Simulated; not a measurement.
# Rb4S4Mn2, PBE +U: a self-consistent calculation at fixed positions

Program: an electronic-structure code (development build), plane waves with its own PAW datasets. The cell is a known structure type with other elements put in, then strained and with its atoms displaced. It was generated, and needn't be a real material.

## Input

Lengths are in Å, energies in eV and positions fractional. Keys for the starting density, mixing and convergence are left out.

```yaml
crystal:
  lattice:
    - [-0.011764, -0.138016, 6.511129]
    - [7.443829, 0.155362, -0.013156]
    - [3.872667, 7.085758, -3.406069]
  atoms:
    - { symbol: Rb, position: [0.149456, 0.163227, 0.322904] }
    - { symbol: Rb, position: [0.892858, 0.789705, 0.738474] }
    - { symbol: Rb, position: [0.367677, 0.489208, 0.716817] }
    - { symbol: Rb, position: [0.627832, 0.541445, 0.287677] }
    - { symbol: S, position: [0.872621, 0.292559, 0.802351] }
    - { symbol: S, position: [0.103691, 0.729852, 0.187409] }
    - { symbol: S, position: [0.604291, 0.074922, 0.180619] }
    - { symbol: S, position: [0.388973, 0.895396, 0.7878] }
    - { symbol: Mn, position: [0.272006, 0.961393, 0.022441] }
    - { symbol: Mn, position: [0.774314, 0.028443, 0.969643] }
kpoints:
  mp_grid: { grid: [3, 3, 3], shift: [0.5, 0.0, 0.5] }
magnetization:
  spin_polarized: true
  magnetic_field: -37.72
scf:
  occupations: { method: cold, width: 0.0234 }
hamiltonian:
  pseudopotentials: { kind: paw }
  xc: pbe
  hubbard:
    projectors: all-electron-ortho-atomic
    sites: [{ species: Mn, l: d, u_eff: 1.23 }]
basis:
  ecutwfc: 420
```

## Result

- Free energy: -24483.4291 eV per cell, -2448.3429 eV per atom (its zero depends on the PAW datasets)
- Energy extrapolated to zero smearing: -24483.4291 eV per cell
- Valence electrons: 90
- k-points at the start of the run: 14
- Spin: collinear
- Total spin moment of the cell: about 0.0 μB

Electrons near each atom are the smooth valence density's integral over a sphere (radii in Å: Rb 1.40, S 1.32, Mn 1.40). The spheres may overlap, only waves up to 11 Å⁻¹ are summed, and the values aren't ionic charges. The spin moments are the program's own, from other spheres that don't overlap.

| Atom | Electrons | Spin moment, μB |
|---|---|---|
| Rb 1 | 7.45 | 0.00 |
| Rb 2 | 7.46 | 0.00 |
| Rb 3 | 7.46 | 0.00 |
| Rb 4 | 7.46 | -0.01 |
| S 5 | 5.41 | 0.02 |
| S 6 | 5.38 | 0.00 |
| S 7 | 5.27 | -0.01 |
| S 8 | 5.23 | -0.01 |
| Mn 9 | 14.04 | -3.99 |
| Mn 10 | 14.22 | 3.79 |

Long-wave Fourier components of the smooth valence density, as its integral over the cell times exp(-iG·r), in electrons:

| h k l | d, Å | Re | Im |
|---|---|---|---|
| 0 0 1 | 6.930 | 27.3 | 2.02 |
| 0 1 1 | 6.671 | 24.8 | 0.77 |
| 0 1 0 | 6.444 | 24.6 | 4.05 |
| 1 0 -1 | 5.987 | 4.23 | 0.52 |
| 1 0 0 | 5.798 | -0.19 | -1.06 |
| 1 -1 -1 | 4.903 | -4.59 | 2.53 |
| 1 1 0 | 4.892 | 9.19 | -1.64 |
| 1 -1 -2 | 4.119 | -1.41 | -3.89 |
| 1 1 -1 | 4.004 | 14.4 | 0.52 |
| 0 1 2 | 4.000 | 32.5 | -1.91 |
| 1 1 1 | 3.989 | -3.78 | 4.07 |
| 1 -1 0 | 3.896 | 0.05 | -1.38 |
| 0 1 -1 | 3.853 | 28.7 | 3.70 |
| 1 0 -2 | 3.844 | 8.38 | -3.96 |

This state isn't known to be the ground state.
